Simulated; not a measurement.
# Sr2Pd4P8, r2SCAN: a self-consistent calculation at fixed positions

Program: an electronic-structure code (development build), plane waves with its own PAW datasets. The cell is a known structure type with other elements put in, at an estimated volume. It was generated, and needn't be a real material.

## Input

Lengths are in Å, energies in eV and positions fractional. Keys for the starting density, mixing and convergence are left out.

```yaml
crystal:
  lattice:
    - [-5.368216, 0.0, 0.0]
    - [2.684108, 0.0, 9.798947]
    - [2.684108, 4.941368, 0.0]
  atoms:
    - { symbol: Sr, position: [0.625, 0.25, 0.25] }
    - { symbol: Sr, position: [0.375, 0.75, 0.75] }
    - { symbol: Pd, position: [0.00541, 0.01082, 0.25] }
    - { symbol: Pd, position: [0.24459, 0.48918, 0.25] }
    - { symbol: Pd, position: [0.99459, 0.98918, 0.75] }
    - { symbol: Pd, position: [0.75541, 0.51082, 0.75] }
    - { symbol: P, position: [0.32329, 0.13734, 0.63626] }
    - { symbol: P, position: [0.81405, 0.13734, 0.86374] }
    - { symbol: P, position: [0.04969, 0.36266, 0.86374] }
    - { symbol: P, position: [0.31297, 0.36266, 0.63626] }
    - { symbol: P, position: [0.67671, 0.86266, 0.36374] }
    - { symbol: P, position: [0.18595, 0.86266, 0.13626] }
    - { symbol: P, position: [0.95031, 0.63734, 0.13626] }
    - { symbol: P, position: [0.68703, 0.63734, 0.36374] }
kpoints:
  mp_grid: { grid: [4, 2, 4], shift: [0.0, 0.0, 0.0] }
magnetization:
  spin_polarized: false
scf:
  occupations: { method: cold, width: 0.0281 }
  lower_state_search: "off"
hamiltonian:
  pseudopotentials: { kind: paw }
  xc: r2scan
basis:
  ecutwfc: 500
```

## Result

- Free energy: -41135.6304 eV per cell, -2938.2593 eV per atom (its zero depends on the PAW datasets)
- Energy extrapolated to zero smearing: -41135.6302 eV per cell
- Valence electrons: 132
- k-points at the start of the run: 14
- Spin: not polarised

Electrons near each atom are the smooth valence density's integral over a sphere (radii in Å: Sr 1.40, Pd 1.40, P 1.39). The spheres may overlap, only waves up to 11 Å⁻¹ are summed, and the values aren't ionic charges.

| Atom | Electrons |
|---|---|
| Sr 1 | 8.00 |
| Sr 2 | 8.00 |
| Pd 3 | 17.82 |
| Pd 4 | 17.82 |
| Pd 5 | 17.82 |
| Pd 6 | 17.82 |
| P 7 | 4.95 |
| P 8 | 4.95 |
| P 9 | 4.95 |
| P 10 | 4.95 |
| P 11 | 4.95 |
| P 12 | 4.95 |
| P 13 | 4.95 |
| P 14 | 4.95 |

Long-wave Fourier components of the smooth valence density, as its integral over the cell times exp(-iG·r), in electrons:

| h k l | d, Å | Re | Im |
|---|---|---|---|
| 0 2 0 | 4.899 | 41.6 | 0.00 |
| 1 0 0 | 4.586 | 24.3 | 0.00 |
| 1 0 -1 | 4.586 | 24.3 | 0.00 |
| 1 -1 0 | 4.586 | 24.3 | 0.00 |
| 1 -1 -1 | 4.586 | -24.3 | 0.00 |
| 0 1 1 | 4.412 | -2.83 | 0.00 |
| 0 1 -1 | 4.412 | 2.83 | 0.00 |
| 1 1 0 | 3.824 | 25.6 | 0.00 |
| 1 1 -1 | 3.824 | -25.6 | 0.00 |
| 1 -2 0 | 3.824 | 25.6 | 0.00 |
| 1 -2 -1 | 3.824 | 25.6 | 0.00 |
| 1 2 0 | 3.015 | 37.6 | 0.00 |
| 1 2 -1 | 3.015 | 37.6 | 0.00 |
| 1 -3 0 | 3.015 | 37.7 | 0.00 |

This state isn't known to be the ground state.
